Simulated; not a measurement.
# NiKBr3, PBE: a self-consistent calculation at fixed positions

Program: an electronic-structure code (development build), plane waves with its own PAW datasets. The cell is a known structure type with other elements put in, at an estimated volume. It was generated, and needn't be a real material.

## Input

Lengths are in Å, energies in eV and positions fractional. Keys for the starting density, mixing and convergence are left out.

```yaml
crystal:
  lattice:
    - [4.935242, 0.0, 0.0]
    - [0.0, 4.935242, 0.0]
    - [0.0, 0.0, 4.935242]
  atoms:
    - { symbol: Ni, position: [0.0, 0.0, 0.0] }
    - { symbol: K, position: [0.5, 0.5, 0.5] }
    - { symbol: Br, position: [0.5, 0.0, 0.0] }
    - { symbol: Br, position: [0.0, 0.5, 0.0] }
    - { symbol: Br, position: [0.0, 0.0, 0.5] }
kpoints:
  mp_grid: { grid: [4, 4, 4], shift: [0.5, 0.5, 0.5] }
magnetization:
  spin_polarized: false
scf:
  occupations: { method: fermi_dirac }
  lower_state_search: "off"
hamiltonian:
  pseudopotentials: { kind: paw }
  xc: pbe
basis:
  ecutwfc: 420
```

## Result

- Free energy: -15731.1369 eV per cell, -3146.2274 eV per atom (its zero depends on the PAW datasets)
- Energy extrapolated to zero smearing: -15731.1017 eV per cell
- Valence electrons: 48
- k-points at the start of the run: 4
- Spin: not polarised

Electrons near each atom are the smooth valence density's integral over a sphere (radii in Å: Ni 1.38, K 1.40, Br 1.40). The spheres may overlap, only waves up to 11 Å⁻¹ are summed, and the values aren't ionic charges.

| Atom | Electrons |
|---|---|
| Ni 1 | 17.54 |
| K 2 | 7.87 |
| Br 3 | 6.16 |
| Br 4 | 6.16 |
| Br 5 | 6.16 |

Long-wave Fourier components of the smooth valence density, as its integral over the cell times exp(-iG·r), in electrons:

| h k l | d, Å | Re | Im |
|---|---|---|---|
| 0 0 1 | 4.935 | 14.1 | 0.00 |
| 0 1 0 | 4.935 | 14.1 | 0.00 |
| 1 0 0 | 4.935 | 14.1 | 0.00 |
| 0 1 1 | 3.490 | 16.4 | 0.00 |
| 0 1 -1 | 3.490 | 16.4 | 0.00 |
| 1 0 1 | 3.490 | 16.4 | 0.00 |
| 1 0 -1 | 3.490 | 16.4 | 0.00 |
| 1 1 0 | 3.490 | 16.4 | 0.00 |
| 1 -1 0 | 3.490 | 16.4 | 0.00 |
| 1 1 1 | 2.849 | 0.68 | 0.00 |
| 1 1 -1 | 2.849 | 0.68 | 0.00 |
| 1 -1 1 | 2.849 | 0.68 | 0.00 |
| 1 -1 -1 | 2.849 | 0.68 | 0.00 |
| 0 0 2 | 2.468 | 21.7 | 0.00 |

This state isn't known to be the ground state.
